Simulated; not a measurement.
# Co5Gd, r2SCAN: a self-consistent calculation at fixed positions

Program: an electronic-structure code (development build), plane waves with its own PAW datasets. The cell matches entry 1524812 of the Crystallography Open Database, at 0.998 times its volume per atom.

## Input

Lengths are in Å, energies in eV and positions fractional. Keys for the starting density, mixing and convergence are left out.

```yaml
crystal:
  lattice:
    - [4.95729303, 0.0, 0.0]
    - [-2.47864652, 4.29314569, 0.0]
    - [0.0, 0.0, 3.98682296]
  atoms:
    - { symbol: Co, position: [0.5, 0.0, 0.5] }
    - { symbol: Co, position: [0.5, 0.5, 0.5] }
    - { symbol: Co, position: [0.0, 0.5, 0.5] }
    - { symbol: Co, position: [0.3333, 0.6667, 0.0] }
    - { symbol: Co, position: [0.6666, 0.3333, 0.0] }
    - { symbol: Gd, position: [0.0, 0.0, 0.0] }
kpoints:
  mp_grid: { grid: [4, 4, 5], shift: [0.0, 0.0, 0.0] }
magnetization:
  spin_polarized: true
scf:
  occupations: { method: gaussian, width: 0.0209 }
hamiltonian:
  pseudopotentials: { kind: paw }
  xc: r2scan
basis:
  ecutwfc: 500
```

## Result

- Free energy: -35004.4215 eV per cell, -5834.0702 eV per atom (its zero depends on the PAW datasets)
- Energy extrapolated to zero smearing: -35004.4211 eV per cell
- Valence electrons: 103
- k-points at the start of the run: 42 (the crystal's symmetry wasn't imposed)
- Spin: collinear
- Total spin moment of the cell: about 0.7 μB

Electrons near each atom are the smooth valence density's integral over a sphere (radii in Å: Co 1.39, Gd 1.40). The spheres may overlap, only waves up to 11 Å⁻¹ are summed, and the values aren't ionic charges. The spin moments are the program's own, from other spheres that don't overlap.

| Atom | Electrons | Spin moment, μB |
|---|---|---|
| Co 1 | 16.84 | 1.87 |
| Co 2 | 16.85 | 1.85 |
| Co 3 | 16.84 | 1.87 |
| Co 4 | 16.87 | 1.84 |
| Co 5 | 16.87 | 1.84 |
| Gd 6 | 15.79 | -7.29 |

Long-wave Fourier components of the smooth valence density, as its integral over the cell times exp(-iG·r), in electrons:

| h k l | d, Å | Re | Im |
|---|---|---|---|
| 0 1 0 | 4.293 | -15.7 | 0.00 |
| 1 -1 0 | 4.293 | -15.7 | 0.00 |
| 1 0 0 | 4.293 | -15.7 | 0.00 |
| 0 0 1 | 3.987 | -1.35 | 0.00 |
| 0 1 1 | 2.921 | 10.2 | 0.00 |
| 0 1 -1 | 2.921 | 10.2 | 0.00 |
| 1 -1 1 | 2.921 | 10.2 | 0.00 |
| 1 -1 -1 | 2.921 | 10.2 | 0.00 |
| 1 0 1 | 2.921 | 10.2 | 0.00 |
| 1 0 -1 | 2.921 | 10.2 | 0.00 |
| 1 -2 0 | 2.479 | 19.8 | 0.01 |
| 1 1 0 | 2.479 | 19.8 | 0.01 |
| 2 -1 0 | 2.479 | 19.8 | 0.01 |
| 0 2 0 | 2.147 | 27.3 | 0.00 |

This state isn't known to be the ground state.
